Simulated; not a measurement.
# V2Br6, PBE with spin-orbit coupling: a self-consistent calculation at fixed positions

Program: an electronic-structure code (development build), plane waves with its own PAW datasets. The cell is a known structure type with other elements put in, at an estimated volume. It was generated, and needn't be a real material.

## Input

Lengths are in Å, energies in eV and positions fractional. Keys for the starting density, mixing and convergence are left out.

```yaml
crystal:
  lattice:
    - [3.2163007, 5.57079023, 0.0]
    - [-3.2163007, 5.57079023, 0.0]
    - [-3.2163007, 1.85692669, 6.18437047]
  atoms:
    - { symbol: V, position: [0.3333, 0.3334, 0.9999], spin: 2, spin_axis: [-0.44585, 0.25741, 0.85729] }
    - { symbol: V, position: [0.6667, 0.6666, 0.0001], spin: 2, spin_axis: [-0.44585, 0.25741, 0.85729] }
    - { symbol: Br, position: [0.078, 0.1773, 0.234] }
    - { symbol: Br, position: [0.7447, 0.844, 0.234] }
    - { symbol: Br, position: [0.4113, 0.5107, 0.234] }
    - { symbol: Br, position: [0.922, 0.8227, 0.766] }
    - { symbol: Br, position: [0.2553, 0.156, 0.766] }
    - { symbol: Br, position: [0.5887, 0.4893, 0.766] }
kpoints:
  mp_grid: { grid: [4, 4, 3], shift: [0.0, 0.0, 0.0] }
magnetization:
  noncollinear: true
  spin_orbit: true
scf:
  occupations: { method: fermi_dirac }
hamiltonian:
  pseudopotentials: { kind: paw_fr }
  xc: pbe
basis:
  ecutwfc: 420
```

## Result

- Free energy: -22533.3258 eV per cell, -2816.6657 eV per atom (its zero depends on the PAW datasets)
- Energy extrapolated to zero smearing: -22533.1963 eV per cell
- Valence electrons: 68
- k-points at the start of the run: 26
- Spin: spinor wavefunctions
- Total spin moment of the cell: about (-1.8, 1.0, 3.4) μB

Electrons near each atom are the smooth valence density's integral over a sphere (radii in Å: V 1.40, Br 1.40). The spheres may overlap, only waves up to 11 Å⁻¹ are summed, and the values aren't ionic charges. The spin moments are the program's own, under a smooth weight round each atom that overlaps its neighbours', so an atom can show some of a neighbour's spin and they needn't add up to the total.

| Atom | Electrons | Spin moment (x, y, z), μB |
|---|---|---|
| V 1 | 11.89 | -0.79, 0.45, 1.51 |
| V 2 | 11.89 | -0.79, 0.45, 1.51 |
| Br 3 | 6.07 | 0.01, -0.01, -0.02 |
| Br 4 | 6.07 | 0.01, -0.01, -0.02 |
| Br 5 | 6.07 | 0.01, -0.01, -0.02 |
| Br 6 | 6.07 | 0.01, -0.01, -0.02 |
| Br 7 | 6.07 | 0.01, -0.01, -0.02 |
| Br 8 | 6.07 | 0.01, -0.01, -0.02 |

Long-wave Fourier components of the smooth valence density, as its integral over the cell times exp(-iG·r), in electrons:

| h k l | d, Å | Re | Im |
|---|---|---|---|
| 0 0 1 | 6.184 | 26.1 | 0.00 |
| 1 0 0 | 5.335 | -10.9 | 0.00 |
| 0 1 1 | 5.335 | -10.9 | 0.00 |
| 1 1 0 | 5.335 | -10.9 | 0.00 |
| 0 1 0 | 4.776 | -10.4 | 0.00 |
| 1 0 -1 | 4.776 | -10.4 | 0.00 |
| 1 1 1 | 4.776 | -10.4 | 0.00 |
| 1 1 -1 | 3.564 | -9.07 | 0.00 |
| 0 1 2 | 3.564 | -9.07 | 0.00 |
| 1 0 1 | 3.564 | -9.07 | 0.00 |
| 1 -1 -1 | 3.216 | 7.69 | 0.00 |
| 1 2 1 | 3.216 | 7.69 | 0.00 |
| 2 1 0 | 3.216 | 7.69 | 0.00 |
| 0 0 2 | 3.092 | -0.66 | 0.00 |

This state isn't known to be the ground state.
